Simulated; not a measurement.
# Pt4In2Sr4, r2SCAN: a self-consistent calculation at fixed positions

Program: an electronic-structure code (development build), plane waves with its own PAW datasets. The cell is a known structure type with other elements put in, at an estimated volume, with no exact symmetry. It was generated, and needn't be a real material.

## Input

Lengths are in Å, energies in eV and positions fractional. Keys for the starting density, mixing and convergence are left out.

```yaml
crystal:
  lattice:
    - [5.17042003, 3.05331284, -0.00235812]
    - [5.13865221, -2.99885618, 0.02766643]
    - [1.87939957, 0.05055786, -8.25353357]
  atoms:
    - { symbol: Pt, position: [0.310033, 0.938532, 0.011844] }
    - { symbol: Pt, position: [0.967213, 0.695191, 0.523891] }
    - { symbol: Pt, position: [0.694876, 0.995773, 0.015297] }
    - { symbol: Pt, position: [0.978431, 0.295447, 0.50973] }
    - { symbol: In, position: [0.106068, 0.9223, 0.744558] }
    - { symbol: In, position: [0.877192, 0.144318, 0.22166] }
    - { symbol: Sr, position: [0.52593, 0.231934, 0.645229] }
    - { symbol: Sr, position: [0.810508, 0.521233, 0.881265] }
    - { symbol: Sr, position: [0.512424, 0.771669, 0.342586] }
    - { symbol: Sr, position: [0.232939, 0.51237, 0.171795] }
kpoints:
  mp_grid: { grid: [4, 4, 2], shift: [0.0, 0.0, 0.0] }
magnetization:
  spin_polarized: false
scf:
  occupations: { method: fermi_dirac }
  lower_state_search: "off"
hamiltonian:
  pseudopotentials: { kind: paw }
  xc: r2scan
basis:
  ecutwfc: 500
```

## Result

- Free energy: -75598.6513 eV per cell, -7559.8651 eV per atom (its zero depends on the PAW datasets)
- Energy extrapolated to zero smearing: -75598.5761 eV per cell
- Valence electrons: 138
- k-points at the start of the run: 20
- Spin: not polarised

Electrons near each atom are the smooth valence density's integral over a sphere (radii in Å: Pt 1.40, In 1.40, Sr 1.40). The spheres may overlap, only waves up to 11 Å⁻¹ are summed, and the values aren't ionic charges.

| Atom | Electrons |
|---|---|
| Pt 1 | 17.12 |
| Pt 2 | 17.08 |
| Pt 3 | 17.08 |
| Pt 4 | 17.16 |
| In 5 | 11.55 |
| In 6 | 11.56 |
| Sr 7 | 8.06 |
| Sr 8 | 8.10 |
| Sr 9 | 8.08 |
| Sr 10 | 8.10 |

Long-wave Fourier components of the smooth valence density, as its integral over the cell times exp(-iG·r), in electrons:

| h k l | d, Å | Re | Im |
|---|---|---|---|
| 0 0 1 | 8.258 | 2.21 | -1.33 |
| 1 0 0 | 5.204 | 24.1 | 7.54 |
| 0 1 0 | 5.167 | 23.1 | 4.07 |
| 1 1 0 | 5.029 | 0.38 | -5.31 |
| 1 1 1 | 4.787 | 2.82 | -2.15 |
| 1 0 1 | 4.667 | -25.6 | 3.31 |
| 0 1 1 | 4.601 | 25.9 | 6.68 |
| 0 1 -1 | 4.188 | 29.9 | 5.16 |
| 1 0 -1 | 4.178 | -28.9 | -8.52 |
| 0 0 2 | 4.129 | 28.3 | -13.7 |
| 1 1 -1 | 3.929 | 4.89 | 0.56 |
| 1 1 2 | 3.602 | -7.47 | -7.65 |
| 1 0 2 | 3.446 | 0.04 | 2.37 |
| 0 1 2 | 3.403 | -4.08 | 0.18 |

This state isn't known to be the ground state.
